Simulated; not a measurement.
# P2Se4H4Nd2, PBEsol: a self-consistent calculation at fixed positions

Program: an electronic-structure code (development build), plane waves with its own PAW datasets. The cell is a known structure type with other elements put in, at an estimated volume. It was generated, and needn't be a real material.

## Input

Lengths are in Å, energies in eV and positions fractional. Keys for the starting density, mixing and convergence are left out.

```yaml
crystal:
  lattice:
    - [6.847343, 0.0, 0.0]
    - [0.0, 4.271737, 0.0]
    - [-2.959015, 0.0, 6.910559]
  atoms:
    - { symbol: P, position: [0.2446, 0.75, 0.4419] }
    - { symbol: P, position: [0.7554, 0.25, 0.5581] }
    - { symbol: Se, position: [0.5653, 0.75, 0.1642] }
    - { symbol: Se, position: [0.4347, 0.25, 0.8358] }
    - { symbol: H, position: [0.698, 0.75, 0.294] }
    - { symbol: H, position: [0.302, 0.25, 0.706] }
    - { symbol: Nd, position: [0.3102, 0.25, 0.1344] }
    - { symbol: Nd, position: [0.6898, 0.75, 0.8656] }
    - { symbol: Se, position: [0.1044, 0.75, 0.916] }
    - { symbol: Se, position: [0.8956, 0.25, 0.084] }
    - { symbol: H, position: [0.126, 0.75, 0.772] }
    - { symbol: H, position: [0.874, 0.25, 0.228] }
kpoints:
  mp_grid: { grid: [3, 4, 3], shift: [0.5, 0.0, 0.0] }
magnetization:
  spin_polarized: false
scf:
  occupations: { method: fermi_dirac }
  lower_state_search: "off"
hamiltonian:
  pseudopotentials: { kind: paw }
  xc: pbesol
basis:
  ecutwfc: 420
```

## Result

- Free energy: -37695.7571 eV per cell, -3141.3131 eV per atom (its zero depends on the PAW datasets)
- Energy extrapolated to zero smearing: -37695.2254 eV per cell
- Valence electrons: 106
- k-points at the start of the run: 15
- Spin: not polarised

Electrons near each atom are the smooth valence density's integral over a sphere (radii in Å: P 1.39, Se 1.40, H 0.66, Nd 1.40). The spheres may overlap, only waves up to 11 Å⁻¹ are summed, and the values aren't ionic charges.

| Atom | Electrons |
|---|---|
| P 1 | 3.94 |
| P 2 | 3.94 |
| Se 3 | 15.88 |
| Se 4 | 15.88 |
| H 5 | 1.46 |
| H 6 | 1.46 |
| Nd 7 | 11.80 |
| Nd 8 | 11.80 |
| Se 9 | 15.76 |
| Se 10 | 15.76 |
| H 11 | 1.13 |
| H 12 | 1.13 |

Long-wave Fourier components of the smooth valence density, as its integral over the cell times exp(-iG·r), in electrons:

| h k l | d, Å | Re | Im |
|---|---|---|---|
| 0 0 1 | 6.911 | 48.1 | 0.00 |
| 1 0 0 | 6.295 | -11.1 | 0.00 |
| 1 0 -1 | 5.968 | -2.33 | 0.00 |
| 1 0 1 | 3.944 | 5.87 | 0.00 |
| 1 0 -2 | 3.706 | 11.1 | 0.00 |
| 0 1 1 | 3.634 | -1.68 | 0.00 |
| 0 1 -1 | 3.634 | 1.68 | 0.00 |
| 1 1 0 | 3.535 | -5.27 | 0.00 |
| 1 -1 0 | 3.535 | 5.27 | 0.00 |
| 1 1 -1 | 3.474 | 19.7 | 0.00 |
| 1 -1 -1 | 3.474 | -19.7 | 0.00 |
| 0 0 2 | 3.455 | -0.35 | 0.00 |
| 2 0 -1 | 3.416 | 5.60 | 0.00 |
| 2 0 0 | 3.147 | 6.14 | 0.00 |

This state isn't known to be the ground state.
